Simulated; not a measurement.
# NiO6SBa2, r2SCAN: a self-consistent calculation at fixed positions

Program: an electronic-structure code (development build), plane waves with its own PAW datasets. The cell is a known structure type with other elements put in, at an estimated volume. It was generated, and needn't be a real material.

## Input

Lengths are in Å, energies in eV and positions fractional. Keys for the starting density, mixing and convergence are left out.

```yaml
crystal:
  lattice:
    - [0.0, 5.4267183, 0.0]
    - [5.4267183, 0.0, 0.0]
    - [2.71335915, 2.71335915, -4.19485144]
  atoms:
    - { symbol: Ni, position: [0.0, 0.0, 0.0] }
    - { symbol: O, position: [0.244, 0.263, 0.0] }
    - { symbol: O, position: [0.263, 0.756, 0.0] }
    - { symbol: O, position: [0.756, 0.737, 0.0] }
    - { symbol: O, position: [0.737, 0.244, 0.0] }
    - { symbol: S, position: [0.5, 0.5, 0.0] }
    - { symbol: O, position: [0.281, 0.281, 0.438] }
    - { symbol: O, position: [0.719, 0.719, 0.562] }
    - { symbol: Ba, position: [0.75, 0.25, 0.5] }
    - { symbol: Ba, position: [0.25, 0.75, 0.5] }
kpoints:
  mp_grid: { grid: [4, 4, 4], shift: [0.0, 0.0, 0.0] }
magnetization:
  spin_polarized: false
scf:
  occupations: { method: fermi_dirac, width: 0.0804 }
  lower_state_search: "off"
hamiltonian:
  pseudopotentials: { kind: paw }
  xc: r2scan
basis:
  ecutwfc: 500
```

## Result

- Free energy: -22092.0185 eV per cell, -2209.2018 eV per atom (its zero depends on the PAW datasets)
- Energy extrapolated to zero smearing: -22091.9841 eV per cell
- Valence electrons: 80
- k-points at the start of the run: 14
- Spin: not polarised

Electrons near each atom are the smooth valence density's integral over a sphere (radii in Å: Ni 1.38, O 0.95, S 1.32, Ba 1.40). The spheres may overlap, only waves up to 11 Å⁻¹ are summed, and the values aren't ionic charges.

| Atom | Electrons |
|---|---|
| Ni 1 | 17.83 |
| O 2 | 5.68 |
| O 3 | 5.68 |
| O 4 | 5.68 |
| O 5 | 5.68 |
| S 6 | 6.07 |
| O 7 | 5.67 |
| O 8 | 5.67 |
| Ba 9 | 7.42 |
| Ba 10 | 7.42 |

Long-wave Fourier components of the smooth valence density, as its integral over the cell times exp(-iG·r), in electrons:

| h k l | d, Å | Re | Im |
|---|---|---|---|
| 0 1 0 | 4.557 | 9.23 | 0.00 |
| 0 1 1 | 4.557 | 9.23 | 0.00 |
| 1 0 0 | 4.557 | 9.23 | 0.00 |
| 1 0 1 | 4.557 | 9.23 | 0.00 |
| 0 0 1 | 4.195 | 18.8 | 0.00 |
| 1 1 1 | 3.837 | 17.9 | 0.00 |
| 1 -1 0 | 3.837 | 17.9 | 0.00 |
| 1 1 0 | 2.831 | 13.1 | 0.00 |
| 1 1 2 | 2.831 | 13.1 | 0.00 |
| 1 -1 1 | 2.831 | 13.1 | 0.00 |
| 1 -1 -1 | 2.831 | 13.1 | 0.00 |
| 0 2 1 | 2.713 | 11.9 | 0.00 |
| 2 0 1 | 2.713 | 11.9 | 0.00 |
| 0 1 -1 | 2.486 | 14.7 | 0.00 |

This state isn't known to be the ground state.
